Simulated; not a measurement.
# Na2O6, PBE: a self-consistent calculation at fixed positions

Program: an electronic-structure code (development build), plane waves with its own PAW datasets. The cell is strained, with displaced atoms. It was generated, and needn't be a real material.

## Input

Lengths are in Å, energies in eV and positions fractional. Keys for the starting density, mixing and convergence are left out.

```yaml
crystal:
  lattice:
    - [-1.837687, 2.892515, 2.551948]
    - [3.582273, 0.006293, 5.035052]
    - [1.703055, 2.722572, -2.455467]
  atoms:
    - { symbol: Na, position: [0.489168, 0.994119, 0.514837] }
    - { symbol: Na, position: [0.990537, 0.507776, 0.007665] }
    - { symbol: O, position: [0.991974, 0.998667, 0.01843] }
    - { symbol: O, position: [0.52231, 0.494298, 0.497572] }
    - { symbol: O, position: [0.976535, 0.118847, 0.792101] }
    - { symbol: O, position: [0.499842, 0.600115, 0.286454] }
    - { symbol: O, position: [0.273784, 0.416011, 0.510275] }
    - { symbol: O, position: [0.788029, 0.895425, 0.974695] }
kpoints:
  mp_grid: { grid: [4, 3, 5], shift: [0.5, 0.5, 0.0] }
magnetization:
  spin_polarized: false
scf:
  occupations: { method: fermi_dirac }
  lower_state_search: "off"
hamiltonian:
  pseudopotentials: { kind: paw }
  xc: pbe
basis:
  ecutwfc: 420
```

## Result

- Free energy: -6365.1224 eV per cell, -795.6403 eV per atom (its zero depends on the PAW datasets)
- Energy extrapolated to zero smearing: -6365.0315 eV per cell
- Valence electrons: 54
- k-points at the start of the run: 30
- Spin: not polarised

Electrons near each atom are the smooth valence density's integral over a sphere (radii in Å: Na 1.40, O 0.95). The spheres may overlap, only waves up to 11 Å⁻¹ are summed, and the values aren't ionic charges.

| Atom | Electrons |
|---|---|
| Na 1 | 8.37 |
| Na 2 | 8.42 |
| O 3 | 6.51 |
| O 4 | 6.53 |
| O 5 | 5.90 |
| O 6 | 6.22 |
| O 7 | 5.96 |
| O 8 | 6.25 |

Long-wave Fourier components of the smooth valence density, as the integral over the cell of the density times exp(-iG·r), in electrons:

| h k l | d, Å | Re | Im |
|---|---|---|---|
| 0 1 0 | 5.831 | -0.83 | 0.57 |
| 1 0 0 | 4.148 | 0.52 | 1.50 |
| 0 0 1 | 3.912 | 0.11 | 0.82 |
| 1 1 0 | 3.807 | -1.05 | 2.24 |
| 0 1 -1 | 3.676 | -1.17 | -3.88 |
| 1 -1 0 | 3.071 | 7.54 | 10.8 |
| 1 1 -1 | 3.017 | 0.91 | 2.27 |
| 0 1 1 | 2.942 | 8.72 | 10.9 |
| 0 2 0 | 2.916 | 26.0 | -0.28 |
| 1 0 -1 | 2.890 | 25.6 | 1.92 |
| 1 0 1 | 2.804 | 23.3 | 15.3 |
| 1 2 0 | 2.685 | -0.65 | -1.40 |
| 0 2 -1 | 2.659 | -0.42 | -0.31 |
| 1 -1 1 | 2.545 | -0.69 | -0.83 |

This state isn't known to be the ground state.
